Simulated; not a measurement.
# F6VHf, r2SCAN with spin-orbit coupling: a self-consistent calculation at fixed positions

Program: an electronic-structure code (development build), plane waves with its own PAW datasets. The cell is strained, with displaced atoms. It was generated, and needn't be a real material.

## Input

Lengths are in Å, energies in eV and positions fractional. Keys for the starting density, mixing and convergence are left out.

```yaml
crystal:
  lattice:
    - [-0.027361, 3.987334, 3.993118]
    - [3.958982, -0.014929, 3.980686]
    - [3.994324, 4.010244, -0.050272]
  atoms:
    - { symbol: F, position: [0.242725, 0.239919, 0.772526] }
    - { symbol: F, position: [0.737456, 0.740055, 0.286638] }
    - { symbol: F, position: [0.725515, 0.286654, 0.223873] }
    - { symbol: F, position: [0.259369, 0.753734, 0.743177] }
    - { symbol: F, position: [0.261874, 0.744309, 0.228891] }
    - { symbol: F, position: [0.753004, 0.265817, 0.735065] }
    - { symbol: V, position: [0.521925, 0.497161, 0.489979], spin: 2, spin_axis: [0.70567, 0.70848, -0.00888] }
    - { symbol: Hf, position: [0.968756, 0.012146, 0.985537] }
kpoints:
  mp_grid: { grid: [4, 4, 4], shift: [0.5, 0.5, 0.0] }
magnetization:
  noncollinear: true
  spin_orbit: true
scf:
  occupations: { method: fermi_dirac }
hamiltonian:
  pseudopotentials: { kind: paw_fr }
  xc: r2scan
basis:
  ecutwfc: 500
```

## Result

- Free energy: -23493.0306 eV per cell, -2936.6288 eV per atom (its zero depends on the PAW datasets)
- Energy extrapolated to zero smearing: -23493.0304 eV per cell
- Valence electrons: 81
- k-points at the start of the run: 64
- Spin: spinor wavefunctions
- Total spin moment of the cell: about (2.1, 2.1, 0.0) μB

Electrons near each atom are the smooth valence density's integral over a sphere (radii in Å: F 0.96, V 1.40, Hf 1.40). The spheres may overlap, only waves up to 11 Å⁻¹ are summed, and the values aren't ionic charges. The spin moments are the program's own, under a smooth weight round each atom that overlaps its neighbours', so an atom can show some of a neighbour's spin and they needn't add up to the total.

| Atom | Electrons | Spin moment (x, y, z), μB |
|---|---|---|
| F 1 | 6.77 | 0.06, 0.06, 0.00 |
| F 2 | 6.83 | 0.16, 0.16, 0.00 |
| F 3 | 6.81 | 0.13, 0.13, 0.00 |
| F 4 | 6.79 | 0.09, 0.09, 0.00 |
| F 5 | 6.76 | 0.07, 0.07, 0.00 |
| F 6 | 6.88 | 0.13, 0.13, 0.00 |
| V 7 | 12.88 | 1.68, 1.68, -0.02 |
| Hf 8 | 24.39 | 0.05, 0.05, 0.00 |

Long-wave Fourier components of the smooth valence density, as its integral over the cell times exp(-iG·r), in electrons:

| h k l | d, Å | Re | Im |
|---|---|---|---|
| 0 0 1 | 4.664 | 11.1 | 1.42 |
| 1 0 0 | 4.628 | 8.47 | 5.31 |
| 0 1 0 | 4.609 | 8.45 | -1.53 |
| 1 1 1 | 4.586 | 12.2 | 4.86 |
| 1 1 0 | 4.011 | 41.9 | -2.32 |
| 1 0 1 | 4.006 | 40.9 | 4.39 |
| 0 1 1 | 3.990 | 41.8 | 0.85 |
| 1 0 -1 | 2.851 | 14.0 | -3.61 |
| 0 1 -1 | 2.848 | 13.9 | -6.68 |
| 1 1 2 | 2.830 | 13.3 | -0.51 |
| 1 -1 0 | 2.824 | 13.7 | 1.57 |
| 2 1 1 | 2.821 | 12.3 | 5.90 |
| 1 2 1 | 2.807 | 13.8 | 3.02 |
| 1 1 -1 | 2.435 | 8.74 | 1.80 |

This state isn't known to be the ground state.
